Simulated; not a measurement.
# Mg2Cu4O6, r2SCAN: a self-consistent calculation at fixed positions

Program: an electronic-structure code (development build), plane waves with its own PAW datasets. The cell is strained, with displaced atoms. It was generated, and needn't be a real material.

## Input

Lengths are in Å, energies in eV and positions fractional. Keys for the starting density, mixing and convergence are left out.

```yaml
crystal:
  lattice:
    - [4.01542, -0.215842, -0.113164]
    - [-0.504531, 9.046365, 0.220336]
    - [-0.090248, 0.075174, 3.270303]
  atoms:
    - { symbol: Mg, position: [0.25608, 0.25429, 0.376139] }
    - { symbol: Mg, position: [0.749289, 0.746156, 0.636961] }
    - { symbol: Cu, position: [0.753878, 0.087282, 0.817742] }
    - { symbol: Cu, position: [0.749968, 0.414529, 0.813844] }
    - { symbol: Cu, position: [0.224409, 0.914503, 0.166056] }
    - { symbol: Cu, position: [0.269225, 0.584509, 0.188315] }
    - { symbol: O, position: [0.744798, 0.25769, 0.447066] }
    - { symbol: O, position: [0.238518, 0.744879, 0.547088] }
    - { symbol: O, position: [0.246481, 0.093669, 0.87606] }
    - { symbol: O, position: [0.241523, 0.404819, 0.884285] }
    - { symbol: O, position: [0.747607, 0.898133, 0.143767] }
    - { symbol: O, position: [0.755593, 0.596278, 0.130221] }
kpoints:
  mp_grid: { grid: [5, 2, 6], shift: [0.0, 0.5, 0.0] }
magnetization:
  spin_polarized: false
scf:
  occupations: { method: fermi_dirac, width: 0.0315 }
  lower_state_search: "off"
hamiltonian:
  pseudopotentials: { kind: paw }
  xc: r2scan
basis:
  ecutwfc: 500
```

## Result

- Free energy: -33789.7866 eV per cell, -2815.8156 eV per atom (its zero depends on the PAW datasets)
- Energy extrapolated to zero smearing: -33789.7742 eV per cell
- Valence electrons: 132
- k-points at the start of the run: 30
- Spin: not polarised

Electrons near each atom are the smooth valence density's integral over a sphere (radii in Å: Mg 1.40, Cu 1.40, O 0.95). The spheres may overlap, only waves up to 11 Å⁻¹ are summed, and the values aren't ionic charges.

| Atom | Electrons |
|---|---|
| Mg 1 | 9.67 |
| Mg 2 | 9.73 |
| Cu 3 | 18.97 |
| Cu 4 | 19.00 |
| Cu 5 | 19.24 |
| Cu 6 | 19.03 |
| O 7 | 5.77 |
| O 8 | 5.75 |
| O 9 | 5.75 |
| O 10 | 5.74 |
| O 11 | 5.73 |
| O 12 | 5.73 |

Long-wave Fourier components of the smooth valence density, as its integral over the cell times exp(-iG·r), in electrons:

| h k l | d, Å | Re | Im |
|---|---|---|---|
| 0 1 0 | 9.000 | -1.22 | 0.02 |
| 0 2 0 | 4.500 | 11.7 | 0.30 |
| 1 0 0 | 3.993 | 1.36 | 0.38 |
| 1 -1 0 | 3.804 | -11.4 | -0.93 |
| 1 1 0 | 3.513 | 18.6 | 0.60 |
| 0 0 1 | 3.264 | 19.2 | 0.19 |
| 1 -2 0 | 3.160 | 0.65 | -4.01 |
| 0 1 1 | 3.112 | 23.5 | 1.29 |
| 0 1 -1 | 3.027 | -19.2 | -0.08 |
| 0 3 0 | 3.000 | 1.10 | -0.23 |
| 1 2 0 | 2.839 | 0.79 | 2.26 |
| 0 2 1 | 2.698 | 32.5 | 0.78 |
| 1 0 -1 | 2.594 | 45.1 | -1.50 |
| 0 2 -1 | 2.590 | 30.8 | 1.20 |

This state isn't known to be the ground state.
